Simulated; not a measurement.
# SrSe, r2SCAN: a self-consistent calculation at fixed positions

Program: an electronic-structure code (development build), plane waves with its own PAW datasets. The cell is a crystal's, with a point defect. It was generated, and needn't be a real material.

## Input

Lengths are in Å, energies in eV and positions fractional. Keys for the starting density, mixing and convergence are left out.

```yaml
crystal:
  lattice:
    - [-0.022629, 3.108605, 3.309931]
    - [2.964234, 0.126399, 3.160903]
    - [3.076504, 3.071846, 0.01413]
  atoms:
    - { symbol: Sr, position: [0.03215, 0.930303, 0.073397] }
    - { symbol: Se, position: [0.458255, 0.610233, 0.427795] }
kpoints:
  mp_grid: { grid: [5, 5, 5], shift: [0.0, 0.5, 0.5] }
magnetization:
  spin_polarized: false
scf:
  occupations: { method: fermi_dirac, width: 0.0947 }
  lower_state_search: "off"
hamiltonian:
  pseudopotentials: { kind: paw }
  xc: r2scan
basis:
  ecutwfc: 500
```

## Result

- Free energy: -9036.5053 eV per cell, -4518.2527 eV per atom (its zero depends on the PAW datasets)
- Energy extrapolated to zero smearing: -9036.5053 eV per cell
- Valence electrons: 26
- k-points at the start of the run: 63
- Spin: not polarised

Electrons near each atom are the smooth valence density's integral over a sphere (radii in Å: Sr 1.40, Se 1.40). The spheres may overlap, only waves up to 11 Å⁻¹ are summed, and the values aren't ionic charges.

| Atom | Electrons |
|---|---|
| Sr 1 | 8.22 |
| Se 2 | 15.30 |

Long-wave Fourier components of the smooth valence density, as its integral over the cell times exp(-iG·r), in electrons:

| h k l | d, Å | Re | Im |
|---|---|---|---|
| 1 0 0 | 3.642 | -6.37 | -4.33 |
| 1 1 1 | 3.615 | -6.80 | -1.54 |
| 0 0 1 | 3.594 | -5.98 | -7.87 |
| 0 1 0 | 3.422 | -4.29 | 9.90 |
| 1 1 0 | 3.223 | 15.4 | -3.63 |
| 0 1 1 | 3.029 | 15.5 | -2.73 |
| 1 0 1 | 3.023 | 12.0 | 4.44 |
| 2 1 1 | 2.266 | 11.1 | 1.28 |
| 1 0 -1 | 2.257 | 11.5 | -0.86 |
| 1 1 2 | 2.174 | 9.59 | 2.12 |
| 1 2 1 | 2.160 | 9.29 | -4.59 |
| 0 1 -1 | 2.148 | 5.13 | -5.43 |
| 1 -1 0 | 2.107 | 6.79 | 5.10 |
| 2 1 0 | 1.969 | -5.22 | 1.34 |

This state isn't known to be the ground state.
